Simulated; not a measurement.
# K4Ag2Sb2, r2SCAN: a self-consistent calculation at fixed positions

Program: an electronic-structure code (development build), plane waves with its own PAW datasets. The cell is strained, with displaced atoms. It was generated, and needn't be a real material.

## Input

Lengths are in Å, energies in eV and positions fractional. Keys for the starting density, mixing and convergence are left out.

```yaml
crystal:
  lattice:
    - [5.240335, 4.0995, -0.00275]
    - [5.263538, -4.128721, 0.001971]
    - [0.000468, 0.003576, -6.233878]
  atoms:
    - { symbol: K, position: [0.668163, 0.961603, 0.751195] }
    - { symbol: K, position: [0.3141, 0.981714, 0.248475] }
    - { symbol: K, position: [0.000683, 0.706186, 0.249385] }
    - { symbol: K, position: [0.023222, 0.306234, 0.668899] }
    - { symbol: Ag, position: [0.511623, 0.511632, 0.031923] }
    - { symbol: Ag, position: [0.461738, 0.50739, 0.523292] }
    - { symbol: Sb, position: [0.243472, 0.749147, 0.741843] }
    - { symbol: Sb, position: [0.741331, 0.260397, 0.293369] }
kpoints:
  mp_grid: { grid: [3, 3, 3], shift: [0.0, 0.5, 0.0] }
magnetization:
  spin_polarized: false
scf:
  occupations: { method: fermi_dirac }
  lower_state_search: "off"
hamiltonian:
  pseudopotentials: { kind: paw }
  xc: r2scan
basis:
  ecutwfc: 500
```

## Result

- Free energy: -34378.8696 eV per cell, -4297.3587 eV per atom (its zero depends on the PAW datasets)
- Energy extrapolated to zero smearing: -34378.8694 eV per cell
- Valence electrons: 104
- k-points at the start of the run: 14
- Spin: not polarised

Electrons near each atom are the smooth valence density's integral over a sphere (radii in Å: K 1.40, Ag 1.40, Sb 1.40). The spheres may overlap, only waves up to 11 Å⁻¹ are summed, and the values aren't ionic charges.

| Atom | Electrons |
|---|---|
| K 1 | 7.83 |
| K 2 | 7.84 |
| K 3 | 7.84 |
| K 4 | 7.86 |
| Ag 5 | 18.10 |
| Ag 6 | 18.32 |
| Sb 7 | 13.37 |
| Sb 8 | 13.27 |

Long-wave Fourier components of the smooth valence density, as the integral over the cell of the density times exp(-iG·r), in electrons:

| h k l | d, Å | Re | Im |
|---|---|---|---|
| 0 1 0 | 6.495 | -25.2 | 4.96 |
| 1 0 0 | 6.460 | -25.7 | -4.38 |
| 0 0 1 | 6.234 | -7.90 | -1.38 |
| 1 1 0 | 5.252 | 45.4 | 0.20 |
| 0 1 -1 | 4.499 | 13.5 | 4.85 |
| 0 1 1 | 4.496 | -10.4 | 7.20 |
| 1 0 1 | 4.488 | 9.43 | 3.17 |
| 1 0 -1 | 4.484 | -16.1 | 2.27 |
| 1 -1 0 | 4.114 | -0.66 | 3.27 |
| 1 1 1 | 4.017 | -3.34 | -6.18 |
| 1 1 -1 | 4.016 | -0.93 | 1.57 |
| 1 -1 1 | 3.436 | -17.6 | -5.69 |
| 1 -1 -1 | 3.432 | 25.9 | -6.83 |
| 0 2 0 | 3.248 | 8.96 | 2.34 |

This state isn't known to be the ground state.
